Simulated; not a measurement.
# Sr6, r2SCAN: a self-consistent calculation at fixed positions

Program: an electronic-structure code (development build), plane waves with its own PAW datasets. The cell is disordered. It was generated, and needn't be a real material.

## Input

Lengths are in Å, energies in eV and positions fractional. Keys for the starting density, mixing and convergence are left out.

```yaml
crystal:
  lattice:
    - [5.344542, 0.307995, -0.82939]
    - [-0.189936, 6.927314, -0.398168]
    - [0.686161, 0.934924, 5.781724]
  atoms:
    - { symbol: Sr, position: [0.924939, 0.198342, 0.736292] }
    - { symbol: Sr, position: [0.102498, 0.490511, 0.143098] }
    - { symbol: Sr, position: [0.37822, 0.884295, 0.942455] }
    - { symbol: Sr, position: [0.40965, 0.46634, 0.648905] }
    - { symbol: Sr, position: [0.894985, 0.738606, 0.640333] }
    - { symbol: Sr, position: [0.624221, 0.217427, 0.228814] }
kpoints:
  mp_grid: { grid: [4, 3, 3], shift: [0.0, 0.5, 0.5] }
magnetization:
  spin_polarized: false
scf:
  occupations: { method: fermi_dirac }
  lower_state_search: "off"
hamiltonian:
  pseudopotentials: { kind: paw }
  xc: r2scan
basis:
  ecutwfc: 500
```

## Result

- Free energy: -21324.6321 eV per cell, -3554.1054 eV per atom (its zero depends on the PAW datasets)
- Energy extrapolated to zero smearing: -21324.5197 eV per cell
- Valence electrons: 60
- k-points at the start of the run: 19
- Spin: not polarised

Electrons near each atom are the smooth valence density's integral over a sphere (radii in Å: Sr 1.40). The spheres may overlap, only waves up to 11 Å⁻¹ are summed, and the values aren't ionic charges.

| Atom | Electrons |
|---|---|
| Sr 1 | 8.21 |
| Sr 2 | 8.19 |
| Sr 3 | 8.12 |
| Sr 4 | 8.23 |
| Sr 5 | 8.16 |
| Sr 6 | 8.14 |

Long-wave Fourier components of the smooth valence density, as its integral over the cell times exp(-iG·r), in electrons:

| h k l | d, Å | Re | Im |
|---|---|---|---|
| 0 1 0 | 6.902 | -6.51 | -4.48 |
| 0 0 1 | 5.865 | 2.96 | 9.00 |
| 1 0 0 | 5.411 | 1.53 | -0.43 |
| 0 1 1 | 4.707 | -1.35 | 2.29 |
| 1 1 0 | 4.346 | 2.43 | 7.25 |
| 0 1 -1 | 4.264 | 10.1 | -1.76 |
| 1 -1 0 | 4.175 | -7.79 | 3.40 |
| 1 0 -1 | 4.038 | -2.02 | -10.1 |
| 1 0 1 | 3.918 | -2.18 | -2.35 |
| 1 1 1 | 3.558 | 3.05 | -2.38 |
| 1 -1 -1 | 3.545 | -9.38 | -8.31 |
| 0 2 0 | 3.451 | -3.42 | 1.94 |
| 1 1 -1 | 3.429 | -8.95 | -11.1 |
| 1 -1 1 | 3.274 | -15.2 | 13.0 |

This state isn't known to be the ground state.
